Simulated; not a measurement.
# B2Os3Lu, HSE06: a self-consistent calculation at fixed positions

Program: an electronic-structure code (development build), plane waves with its own PAW datasets. The cell is strained, with displaced atoms. It was generated, and needn't be a real material.

## Input

Lengths are in Å, energies in eV and positions fractional. Keys for the starting density, mixing and convergence are left out.

```yaml
crystal:
  lattice:
    - [5.331574, -0.030419, 0.039216]
    - [-2.692131, 4.804594, -0.126746]
    - [0.022027, -0.069488, 2.979668]
  atoms:
    - { symbol: B, position: [0.331176, 0.664757, 0.003218] }
    - { symbol: B, position: [0.676962, 0.345307, 0.000961] }
    - { symbol: Os, position: [0.499041, 0.008921, 0.509162], spin: 2.0 }
    - { symbol: Os, position: [0.497569, 0.492711, 0.50871], spin: 2.0 }
    - { symbol: Os, position: [0.997678, 0.49365, 0.481268], spin: 2.0 }
    - { symbol: Lu, position: [0.005402, 0.991915, 0.981175] }
kpoints:
  mp_grid: { grid: [2, 2, 4], shift: [0, 0, 0] }
magnetization:
  spin_polarized: true
scf:
  occupations: { method: fermi_dirac }
hamiltonian:
  pseudopotentials: { kind: paw }
  xc: hse06
basis:
  ecutwfc: 420
```

## Result

The hybrid ran on the mesh above. Its free energy and density were then corrected to a 4×4×6 mesh, by adding the change that a PBE run showed between the two meshes.

- Free energy: -49203.9022 eV per cell, -8200.6504 eV per atom (its zero depends on the PAW datasets)
- Valence electrons: 79
- k-points at the start of the run: 12
- Spin: collinear
- Total spin moment of the cell: about 0.3 μB

Electrons near each atom are the smooth valence density's integral over a sphere (radii in Å: B 1.15, Os 1.40, Lu 1.40). The spheres may overlap, only waves up to 11 Å⁻¹ are summed, and the values aren't ionic charges. The spin moments are the program's own, from other spheres that don't overlap.

| Atom | Electrons | Spin moment, μB |
|---|---|---|
| B 1 | 3.41 | -0.01 |
| B 2 | 3.59 | -0.01 |
| Os 3 | 15.31 | -0.01 |
| Os 4 | 15.41 | 0.11 |
| Os 5 | 15.47 | 0.11 |
| Lu 6 | 22.99 | -0.01 |

Long-wave Fourier components of the smooth valence density, as its integral over the cell times exp(-iG·r), in electrons:

| h k l | d, Å | Re | Im |
|---|---|---|---|
| 0 1 0 | 4.785 | 6.06 | -0.66 |
| 1 -1 0 | 4.678 | 6.21 | -2.65 |
| 1 0 0 | 4.636 | 6.39 | -0.74 |
| 0 0 1 | 2.977 | -7.20 | 1.94 |
| 1 -2 0 | 2.751 | 10.1 | -2.99 |
| 1 1 0 | 2.725 | 10.1 | 0.59 |
| 2 -1 0 | 2.666 | 9.89 | -1.19 |
| 0 1 -1 | 2.581 | 22.0 | -0.89 |
| 1 -1 1 | 2.552 | 21.9 | 1.92 |
| 1 0 -1 | 2.516 | 21.6 | -0.54 |
| 1 0 1 | 2.494 | 21.5 | -0.31 |
| 0 1 1 | 2.478 | 21.0 | 4.50 |
| 1 -1 -1 | 2.473 | 20.8 | -3.42 |
| 0 2 0 | 2.393 | 34.3 | 1.93 |

This state isn't known to be the ground state.
